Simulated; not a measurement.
# Cu4S4As4, r2SCAN +U: a self-consistent calculation at fixed positions

Program: an electronic-structure code (development build), plane waves with its own PAW datasets. The cell is a crystal's, with a point defect. It was generated, and needn't be a real material.

## Input

Lengths are in Å, energies in eV and positions fractional. Keys for the starting density, mixing and convergence are left out.

```yaml
crystal:
  lattice:
    - [11.563176, -0.015061, -0.022655]
    - [-0.00724, 5.567979, -0.001468]
    - [-0.007483, -0.001009, 3.813728]
  atoms:
    - { symbol: Cu, position: [0.335353, 0.416211, 0.199458] }
    - { symbol: Cu, position: [0.670424, 0.540368, 0.694629] }
    - { symbol: S, position: [0.181983, 0.941436, 0.747703] }
    - { symbol: Cu, position: [0.833603, 0.062951, 0.214615] }
    - { symbol: As, position: [0.484833, 0.161595, 0.186886] }
    - { symbol: As, position: [0.515082, 0.843513, 0.676376] }
    - { symbol: As, position: [0.036026, 0.641332, 0.687458] }
    - { symbol: As, position: [0.987932, 0.327907, 0.197603] }
    - { symbol: S, position: [0.168731, 0.205346, 0.215314] }
    - { symbol: Cu, position: [0.83011, 0.800339, 0.746082] }
    - { symbol: S, position: [0.326901, 0.668261, 0.685975] }
    - { symbol: S, position: [0.658939, 0.326256, 0.284617] }
kpoints:
  mp_grid: { grid: [2, 3, 5], shift: [0.0, 0.0, 0.5] }
magnetization:
  spin_polarized: false
scf:
  occupations: { method: fermi_dirac }
  lower_state_search: "off"
hamiltonian:
  pseudopotentials: { kind: paw }
  xc: r2scan
  hubbard:
    projectors: all-electron-ortho-atomic
    sites: [{ species: Cu, l: d, u_eff: 3.12 }]
basis:
  ecutwfc: 500
```

## Result

- Free energy: -49600.5771 eV per cell, -4133.3814 eV per atom (its zero depends on the PAW datasets)
- Energy extrapolated to zero smearing: -49600.4986 eV per cell
- Valence electrons: 160
- k-points at the start of the run: 16
- Spin: not polarised

Electrons near each atom are the smooth valence density's integral over a sphere (radii in Å: Cu 1.40, S 1.32, As 1.40). The spheres may overlap, only waves up to 11 Å⁻¹ are summed, and the values aren't ionic charges.

| Atom | Electrons |
|---|---|
| Cu 1 | 18.83 |
| Cu 2 | 18.91 |
| S 3 | 5.32 |
| Cu 4 | 18.50 |
| As 5 | 14.14 |
| As 6 | 13.96 |
| As 7 | 13.93 |
| As 8 | 14.15 |
| S 9 | 5.47 |
| Cu 10 | 18.44 |
| S 11 | 5.37 |
| S 12 | 5.67 |

Eigenvalues of the Hubbard occupation matrices (for one spin):

- Cu 1 3d: 0.97 0.98 0.98 0.99 0.99
- Cu 2 3d: 0.97 0.97 0.98 0.99 0.99
- Cu 4 3d: 0.98 0.98 0.98 0.99 0.99
- Cu 10 3d: 0.97 0.98 0.99 0.99 1.00

Long-wave Fourier components of the smooth valence density, as its integral over the cell times exp(-iG·r), in electrons:

| h k l | d, Å | Re | Im |
|---|---|---|---|
| 1 0 0 | 11.563 | -0.94 | 20.3 |
| 2 0 0 | 5.782 | 4.52 | 18.9 |
| 0 1 0 | 5.568 | -9.53 | 0.98 |
| 1 -1 0 | 5.022 | 17.3 | 8.84 |
| 1 1 0 | 5.012 | -11.2 | 17.8 |
| 2 -1 0 | 4.016 | -0.16 | 22.2 |
| 2 1 0 | 4.005 | 8.80 | 12.0 |
| 3 0 0 | 3.854 | -1.64 | -5.14 |
| 0 0 1 | 3.814 | -0.15 | -0.52 |
| 1 0 -1 | 3.626 | 22.5 | -6.36 |
| 1 0 1 | 3.618 | -16.3 | -5.56 |
| 2 0 -1 | 3.189 | -29.9 | 17.7 |
| 2 0 1 | 3.178 | 27.4 | 10.3 |
| 3 -1 0 | 3.173 | -75.3 | 17.8 |

This state isn't known to be the ground state.
